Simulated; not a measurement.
# Tb2S4Rb2, PBE +U: a self-consistent calculation at fixed positions

Program: an electronic-structure code (development build), plane waves with its own PAW datasets. The cell is a known structure type with other elements put in, at an estimated volume. It was generated, and needn't be a real material.

## Input

Lengths are in Å, energies in eV and positions fractional. Keys for the starting density, mixing and convergence are left out.

```yaml
crystal:
  lattice:
    - [2.05150595, 3.55330887, 0.0]
    - [-2.05150595, 3.55330887, 0.0]
    - [-4.10301189, 2.36886522, 15.24070554]
  atoms:
    - { symbol: Tb, position: [0.5, 0.0, 0.25] }
    - { symbol: Tb, position: [0.5, 0.0, 0.75] }
    - { symbol: S, position: [0.232, 0.536, 0.348] }
    - { symbol: S, position: [0.232, 0.536, 0.848] }
    - { symbol: S, position: [0.768, 0.464, 0.152] }
    - { symbol: S, position: [0.768, 0.464, 0.652] }
    - { symbol: Rb, position: [0.0, 0.0, 0.0] }
    - { symbol: Rb, position: [0.0, 0.0, 0.5] }
kpoints:
  mp_grid: { grid: [5, 5, 2], shift: [0.0, 0.5, 0.0] }
magnetization:
  spin_polarized: true
scf:
  occupations: { method: fermi_dirac }
hamiltonian:
  pseudopotentials: { kind: paw }
  xc: pbe
  hubbard:
    projectors: all-electron-ortho-atomic
    sites:
      - { species: Tb, l: f, u_eff: 6.35 }
      - { species: S, l: p, u_eff: 0.0 }
    v: [{ species: [Tb, S], l: [f, p], v: 1.44, r_cut: 3.361 }]
total_charge: 1
basis:
  ecutwfc: 420
```

## Result

- Free energy: -30050.7643 eV per cell, -3756.3455 eV per atom (its zero depends on the PAW datasets)
- Energy extrapolated to zero smearing: -30050.6875 eV per cell
- Valence electrons: 79
- k-points at the start of the run: 26 (the crystal's symmetry wasn't imposed)
- Spin: collinear
- Total spin moment of the cell: about 11.2 μB

Electrons near each atom are the smooth valence density's integral over a sphere (radii in Å: Tb 1.40, S 1.32, Rb 1.40). The spheres may overlap, only waves up to 11 Å⁻¹ are summed, and the values aren't ionic charges. The spin moments are the program's own, from other spheres that don't overlap.

| Atom | Electrons | Spin moment, μB |
|---|---|---|
| Tb 1 | 16.58 | 5.97 |
| Tb 2 | 16.58 | 5.97 |
| S 3 | 5.28 | -0.17 |
| S 4 | 5.28 | -0.17 |
| S 5 | 5.28 | -0.17 |
| S 6 | 5.28 | -0.17 |
| Rb 7 | 7.46 | -0.01 |
| Rb 8 | 7.46 | -0.01 |

Long-wave Fourier components of the smooth valence density, as its integral over the cell times exp(-iG·r), in electrons:

| h k l | d, Å | Re | Im |
|---|---|---|---|
| 0 0 2 | 7.620 | -26.0 | 0.00 |
| 0 0 4 | 3.810 | 25.9 | 0.00 |
| 1 0 0 | 3.511 | -13.9 | 0.00 |
| 0 1 2 | 3.511 | -13.9 | 0.00 |
| 1 1 0 | 3.511 | -13.9 | 0.00 |
| 0 1 0 | 3.393 | 22.1 | 0.00 |
| 1 0 -2 | 3.393 | 22.1 | 0.00 |
| 1 1 2 | 3.393 | 22.1 | 0.00 |
| 1 0 2 | 3.018 | 41.1 | 0.00 |
| 0 1 4 | 3.018 | 41.1 | 0.00 |
| 1 1 -2 | 3.018 | 41.1 | 0.00 |
| 0 1 -2 | 2.806 | -9.09 | 0.00 |
| 1 0 -4 | 2.806 | -9.10 | 0.00 |
| 1 1 4 | 2.806 | -9.10 | 0.00 |

This state isn't known to be the ground state. An open f shell has many self-consistent states, and a run often ends in a higher one.
